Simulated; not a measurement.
# Mg6Sb6, BLYP: a self-consistent calculation at fixed positions

Program: an electronic-structure code (development build), plane waves with its own PAW datasets. The cell is a known structure type with other elements put in, at an estimated volume, with no exact symmetry. It was generated, and needn't be a real material.

## Input

Lengths are in Å, energies in eV and positions fractional. Keys for the starting density, mixing and convergence are left out.

```yaml
crystal:
  lattice:
    - [3.8813438, 0.00253647, -0.00127072]
    - [-1.93847574, 3.36031691, 0.00120306]
    - [-0.00623023, 0.00321512, 18.99133936]
  atoms:
    - { symbol: Mg, position: [0.991416, 0.976138, 0.996642] }
    - { symbol: Mg, position: [0.009472, 0.012171, 0.499724] }
    - { symbol: Mg, position: [0.332933, 0.643739, 0.165481] }
    - { symbol: Mg, position: [0.671999, 0.34893, 0.665045] }
    - { symbol: Mg, position: [0.326106, 0.660092, 0.831353] }
    - { symbol: Mg, position: [0.677308, 0.335963, 0.334824] }
    - { symbol: Sb, position: [0.99152, 0.012571, 0.126582] }
    - { symbol: Sb, position: [0.991392, 0.994675, 0.624507] }
    - { symbol: Sb, position: [0.323663, 0.664759, 0.292581] }
    - { symbol: Sb, position: [0.648301, 0.326547, 0.793985] }
    - { symbol: Sb, position: [0.331543, 0.648976, 0.953235] }
    - { symbol: Sb, position: [0.652562, 0.313642, 0.456371] }
kpoints:
  mp_grid: { grid: [5, 5, 1], shift: [0.5, 0.0, 0.0] }
magnetization:
  spin_polarized: false
scf:
  occupations: { method: fermi_dirac }
  lower_state_search: "off"
hamiltonian:
  pseudopotentials: { kind: paw }
  xc: blyp
basis:
  ecutwfc: 420
```

## Result

- Free energy: -50551.5524 eV per cell, -4212.6294 eV per atom (its zero depends on the PAW datasets)
- Energy extrapolated to zero smearing: -50551.4020 eV per cell
- Valence electrons: 150
- k-points at the start of the run: 13
- Spin: not polarised

Electrons near each atom are the smooth valence density's integral over a sphere (radii in Å: Mg 1.40, Sb 1.40). The spheres may overlap, only waves up to 11 Å⁻¹ are summed, and the values aren't ionic charges.

| Atom | Electrons |
|---|---|
| Mg 1 | 9.77 |
| Mg 2 | 9.87 |
| Mg 3 | 9.90 |
| Mg 4 | 9.82 |
| Mg 5 | 10.00 |
| Mg 6 | 9.93 |
| Sb 7 | 13.63 |
| Sb 8 | 13.65 |
| Sb 9 | 13.61 |
| Sb 10 | 13.63 |
| Sb 11 | 13.64 |
| Sb 12 | 13.65 |

Long-wave Fourier components of the smooth valence density, as its integral over the cell times exp(-iG·r), in electrons:

| h k l | d, Å | Re | Im |
|---|---|---|---|
| 0 0 1 | 18.991 | -0.30 | 0.39 |
| 0 0 2 | 9.496 | -0.32 | 1.80 |
| 0 0 3 | 6.330 | -1.20 | 1.14 |
| 0 0 4 | 4.748 | -3.18 | 1.24 |
| 0 0 5 | 3.798 | 0.36 | 1.32 |
| 1 0 0 | 3.363 | -0.10 | -0.23 |
| 0 1 0 | 3.362 | -1.56 | -1.62 |
| 1 -1 0 | 3.360 | 1.75 | 1.39 |
| 1 0 -1 | 3.312 | 11.1 | -22.5 |
| 1 0 1 | 3.312 | -10.8 | -24.9 |
| 0 1 1 | 3.310 | 7.97 | 24.7 |
| 0 1 -1 | 3.310 | -12.2 | 24.8 |
| 1 -1 -1 | 3.309 | -11.3 | 23.8 |
| 1 -1 1 | 3.308 | 14.6 | 26.1 |

This state isn't known to be the ground state.
